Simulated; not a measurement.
# Ba2FeMoO6, PBE: a self-consistent calculation at fixed positions

Program: an electronic-structure code (development build), plane waves with its own PAW datasets. The cell is strained, with displaced atoms. It was generated, and needn't be a real material.

## Input

Lengths are in Å, energies in eV and positions fractional. Keys for the starting density, mixing and convergence are left out.

```yaml
crystal:
  lattice:
    - [-0.020603, 4.212233, 4.009206]
    - [3.996822, 0.047703, 3.9409]
    - [4.091077, 4.238182, -0.046552]
  atoms:
    - { symbol: Ba, position: [0.239755, 0.220097, 0.274584] }
    - { symbol: Ba, position: [0.773784, 0.703056, 0.753386] }
    - { symbol: Fe, position: [0.516933, 0.490418, 0.521691] }
    - { symbol: Mo, position: [0.959338, 0.074037, 0.967024] }
    - { symbol: O, position: [0.780237, 0.271085, 0.244741] }
    - { symbol: O, position: [0.272501, 0.686273, 0.283201] }
    - { symbol: O, position: [0.230996, 0.804356, 0.729405] }
    - { symbol: O, position: [0.758804, 0.222068, 0.739386] }
    - { symbol: O, position: [0.224241, 0.236872, 0.750076] }
    - { symbol: O, position: [0.784579, 0.759768, 0.236233] }
kpoints:
  mp_grid: { grid: [4, 4, 4], shift: [0.0, 0.5, 0.5] }
magnetization:
  spin_polarized: false
scf:
  occupations: { method: fermi_dirac }
  lower_state_search: "off"
hamiltonian:
  pseudopotentials: { kind: paw }
  xc: pbe
basis:
  ecutwfc: 420
```

## Result

- Free energy: -24744.3176 eV per cell, -2474.4318 eV per atom (its zero depends on the PAW datasets)
- Energy extrapolated to zero smearing: -24744.2466 eV per cell
- Valence electrons: 86
- k-points at the start of the run: 32
- Spin: not polarised

Electrons near each atom are the smooth valence density's integral over a sphere (radii in Å: Ba 1.40, Fe 1.40, Mo 1.40, O 0.95). The spheres may overlap, only waves up to 11 Å⁻¹ are summed, and the values aren't ionic charges.

| Atom | Electrons |
|---|---|
| Ba 1 | 7.45 |
| Ba 2 | 7.45 |
| Fe 3 | 15.81 |
| Mo 4 | 13.75 |
| O 5 | 5.67 |
| O 6 | 5.55 |
| O 7 | 5.64 |
| O 8 | 5.77 |
| O 9 | 5.80 |
| O 10 | 5.63 |

Long-wave Fourier components of the smooth valence density, as its integral over the cell times exp(-iG·r), in electrons:

| h k l | d, Å | Re | Im |
|---|---|---|---|
| 0 0 1 | 4.778 | -5.61 | 4.01 |
| 1 0 0 | 4.740 | 1.17 | 3.84 |
| 1 1 1 | 4.702 | -2.16 | 2.64 |
| 0 1 0 | 4.632 | -4.24 | -5.96 |
| 1 0 1 | 4.201 | 20.9 | 5.11 |
| 0 1 1 | 4.053 | 21.9 | -0.68 |
| 1 1 0 | 3.997 | 22.0 | -5.32 |
| 1 1 2 | 2.943 | 15.7 | -0.68 |
| 2 1 1 | 2.904 | 15.6 | -2.95 |
| 1 -1 0 | 2.891 | 14.7 | 2.46 |
| 0 1 -1 | 2.888 | 14.1 | -5.74 |
| 1 0 -1 | 2.887 | 16.2 | 2.34 |
| 1 2 1 | 2.806 | 14.6 | 4.23 |
| 1 0 2 | 2.529 | -4.80 | 6.86 |

This state isn't known to be the ground state.
